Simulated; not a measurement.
# Pt4Si4Gd2, PBE: a self-consistent calculation at fixed positions

Program: an electronic-structure code (development build), plane waves with its own PAW datasets. The cell is disordered. It was generated, and needn't be a real material.

## Input

Lengths are in Å, energies in eV and positions fractional. Keys for the starting density, mixing and convergence are left out.

```yaml
crystal:
  lattice:
    - [5.459337, 0.277143, 0.204085]
    - [-1.293746, 5.98361, -0.813331]
    - [0.84793, 1.145285, 5.550176]
  atoms:
    - { symbol: Pt, position: [0.054374, 0.127676, 0.002808] }
    - { symbol: Pt, position: [0.051184, 0.382965, 0.559787] }
    - { symbol: Si, position: [0.950656, 0.962236, 0.414487] }
    - { symbol: Si, position: [0.323978, 0.106261, 0.529844] }
    - { symbol: Pt, position: [0.606294, 0.454496, 0.519707] }
    - { symbol: Pt, position: [0.984114, 0.628473, 0.184279] }
    - { symbol: Si, position: [0.18831, 0.803138, 0.790629] }
    - { symbol: Si, position: [0.618199, 0.803782, 0.714583] }
    - { symbol: Gd, position: [0.586662, 0.322451, 0.01971] }
    - { symbol: Gd, position: [0.508593, 0.807572, 0.216117] }
kpoints:
  mp_grid: { grid: [4, 3, 3], shift: [0.5, 0.5, 0.0] }
magnetization:
  spin_polarized: false
scf:
  occupations: { method: fermi_dirac }
  lower_state_search: "off"
hamiltonian:
  pseudopotentials: { kind: paw }
  xc: pbe
basis:
  ecutwfc: 420
```

## Result

- Free energy: -71289.7253 eV per cell, -7128.9725 eV per atom (its zero depends on the PAW datasets)
- Energy extrapolated to zero smearing: -71288.8823 eV per cell
- Valence electrons: 124
- k-points at the start of the run: 18
- Spin: not polarised

Electrons near each atom are the smooth valence density's integral over a sphere (radii in Å: Pt 1.40, Si 1.40, Gd 1.40). The spheres may overlap, only waves up to 11 Å⁻¹ are summed, and the values aren't ionic charges.

| Atom | Electrons |
|---|---|
| Pt 1 | 16.97 |
| Pt 2 | 16.97 |
| Si 3 | 3.66 |
| Si 4 | 3.83 |
| Pt 5 | 17.22 |
| Pt 6 | 17.14 |
| Si 7 | 3.59 |
| Si 8 | 3.59 |
| Gd 9 | 15.90 |
| Gd 10 | 16.04 |

Long-wave Fourier components of the smooth valence density, as its integral over the cell times exp(-iG·r), in electrons:

| h k l | d, Å | Re | Im |
|---|---|---|---|
| 0 1 0 | 6.077 | -21.0 | -9.99 |
| 0 0 1 | 5.608 | 4.93 | -18.8 |
| 1 0 0 | 5.283 | 5.01 | 7.20 |
| 1 -1 0 | 4.385 | 1.68 | -5.91 |
| 1 0 1 | 4.306 | 7.36 | 2.08 |
| 0 1 1 | 4.271 | 40.6 | -1.83 |
| 0 1 -1 | 3.986 | 0.14 | -1.51 |
| 1 1 0 | 3.681 | 1.15 | -18.4 |
| 1 -1 1 | 3.671 | 0.55 | 0.90 |
| 1 0 -1 | 3.507 | -1.15 | -4.00 |
| 1 1 1 | 3.373 | 10.8 | 13.5 |
| 1 -1 -1 | 3.272 | 4.67 | -14.2 |
| 0 2 0 | 3.038 | -5.55 | 11.3 |
| 1 -2 0 | 2.859 | 15.1 | 29.3 |

This state isn't known to be the ground state.
